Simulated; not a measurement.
# CsCd, a composed functional: a self-consistent calculation at fixed positions

Program: an electronic-structure code (development build), plane waves with its own PAW datasets. The cell is a known structure type with other elements put in, then strained and with its atoms displaced. It was generated, and needn't be a real material.

## Input

Lengths are in Å, energies in eV and positions fractional. Keys for the starting density, mixing and convergence are left out.

```yaml
crystal:
  lattice:
    - [4.2628, 0.041864, 0.020447]
    - [0.041864, 4.397047, 0.006605]
    - [0.020447, 0.006605, 4.216636]
  atoms:
    - { symbol: Cs, position: [0.023267, 0.020138, 0.002662] }
    - { symbol: Cd, position: [0.475012, 0.487132, 0.481889] }
kpoints:
  mp_grid: { grid: [3, 3, 3], shift: [0, 0, 0] }
magnetization:
  spin_polarized: false
scf:
  occupations: { method: fermi_dirac, width: 0.0251 }
hamiltonian:
  pseudopotentials: { kind: paw }
  xc: { preset: r2scan0, exx: 0.207 }
basis:
  ecutwfc: 500
```

## Result

The hybrid ran on the mesh above. Its free energy and density were then corrected to a 4×4×4 mesh, by adding the change that an r2SCAN run showed between the two meshes.

- Free energy: -13953.5626 eV per cell, -6976.7813 eV per atom (its zero depends on the PAW datasets)
- Valence electrons: 29
- k-points at the start of the run: 14
- Spin: not polarised

Electrons near each atom are the smooth valence density's integral over a sphere (radii in Å: Cs 1.40, Cd 1.40). The spheres may overlap, only waves up to 11 Å⁻¹ are summed, and the values aren't ionic charges.

| Atom | Electrons |
|---|---|
| Cs 1 | 6.70 |
| Cd 2 | 18.69 |

Long-wave Fourier components of the smooth valence density, as its integral over the cell times exp(-iG·r), in electrons:

| h k l | d, Å | Re | Im |
|---|---|---|---|
| 0 1 0 | 4.396 | -11.3 | -1.97 |
| 1 0 0 | 4.262 | -11.1 | -3.25 |
| 0 0 1 | 4.216 | -11.1 | -1.91 |
| 1 1 0 | 3.090 | 16.3 | 2.40 |
| 0 1 1 | 3.048 | 16.4 | 2.20 |
| 0 1 -1 | 3.039 | 16.6 | -0.78 |
| 1 -1 0 | 3.031 | 16.6 | 0.97 |
| 1 0 1 | 3.012 | 15.9 | 3.13 |
| 1 0 -1 | 2.983 | 16.3 | 0.20 |
| 1 1 1 | 2.503 | -9.13 | -4.58 |
| 1 1 -1 | 2.482 | -9.72 | -1.91 |
| 1 -1 1 | 2.467 | -9.54 | -2.25 |
| 1 -1 -1 | 2.455 | -9.72 | 0.43 |
| 0 2 0 | 2.198 | 11.3 | 1.40 |

This state isn't known to be the ground state.
